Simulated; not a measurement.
# Co2Br4, PBE with spin-orbit coupling: a self-consistent calculation at fixed positions

Program: an electronic-structure code (development build), plane waves with its own PAW datasets. The cell is a known structure type with other elements put in, at an estimated volume. It was generated, and needn't be a real material. It carries a charge of -1 e.

## Input

Lengths are in Å, energies in eV and positions fractional. Keys for the starting density, mixing and convergence are left out.

```yaml
crystal:
  lattice:
    - [3.902579, 0.0, 0.0]
    - [0.0, 3.421159, 0.0]
    - [0.0, 0.0, 11.267289]
  atoms:
    - { symbol: Co, position: [0.0, 0.5, 0.0] }
    - { symbol: Co, position: [0.5, 0.0, 0.5] }
    - { symbol: Br, position: [0.173, 0.0, 0.132] }
    - { symbol: Br, position: [0.327, 0.5, 0.632] }
    - { symbol: Br, position: [0.673, 0.5, 0.368] }
    - { symbol: Br, position: [0.827, 0.0, 0.868] }
kpoints:
  mp_grid: { grid: [5, 5, 2], shift: [0.0, 0.0, 0.0] }
magnetization:
  noncollinear: true
  spin_orbit: true
scf:
  occupations: { method: fermi_dirac }
hamiltonian:
  pseudopotentials: { kind: paw_fr }
  xc: pbe
total_charge: -1
basis:
  ecutwfc: 420
```

## Result

- Free energy: -21381.4385 eV per cell, -3563.5731 eV per atom (its zero depends on the PAW datasets)
- Energy extrapolated to zero smearing: -21381.2886 eV per cell
- Valence electrons: 63
- k-points at the start of the run: 18
- Spin: spinor wavefunctions, with every site's spin moment under 0.01 μB

Electrons near each atom are the smooth valence density's integral over a sphere (radii in Å: Co 1.39, Br 1.40). The spheres may overlap, only waves up to 11 Å⁻¹ are summed, and the values aren't ionic charges.

| Atom | Electrons |
|---|---|
| Co 1 | 16.69 |
| Co 2 | 16.69 |
| Br 3 | 6.21 |
| Br 4 | 6.21 |
| Br 5 | 6.21 |
| Br 6 | 6.21 |

Long-wave Fourier components of the smooth valence density, as the integral over the cell of the density times exp(-iG·r), in electrons:

| h k l | d, Å | Re | Im |
|---|---|---|---|
| 0 0 2 | 5.634 | 29.0 | 0.00 |
| 1 0 1 | 3.688 | 32.3 | 0.00 |
| 1 0 -1 | 3.688 | 32.3 | 0.00 |
| 0 1 1 | 3.274 | -17.3 | 0.00 |
| 0 1 -1 | 3.274 | -17.3 | 0.00 |
| 1 0 2 | 3.208 | -11.1 | 0.00 |
| 1 0 -2 | 3.208 | 11.1 | 0.00 |
| 0 0 4 | 2.817 | 14.5 | 0.00 |
| 1 0 3 | 2.706 | 20.4 | 0.00 |
| 1 0 -3 | 2.706 | 20.4 | 0.00 |
| 1 1 0 | 2.573 | -19.4 | 0.00 |
| 1 -1 0 | 2.573 | -19.4 | 0.00 |
| 0 1 3 | 2.529 | -29.2 | 0.00 |
| 0 1 -3 | 2.529 | -29.2 | 0.00 |

A later search on this cell and these settings reached a state 49 meV per atom lower, so the state above isn't the ground state.
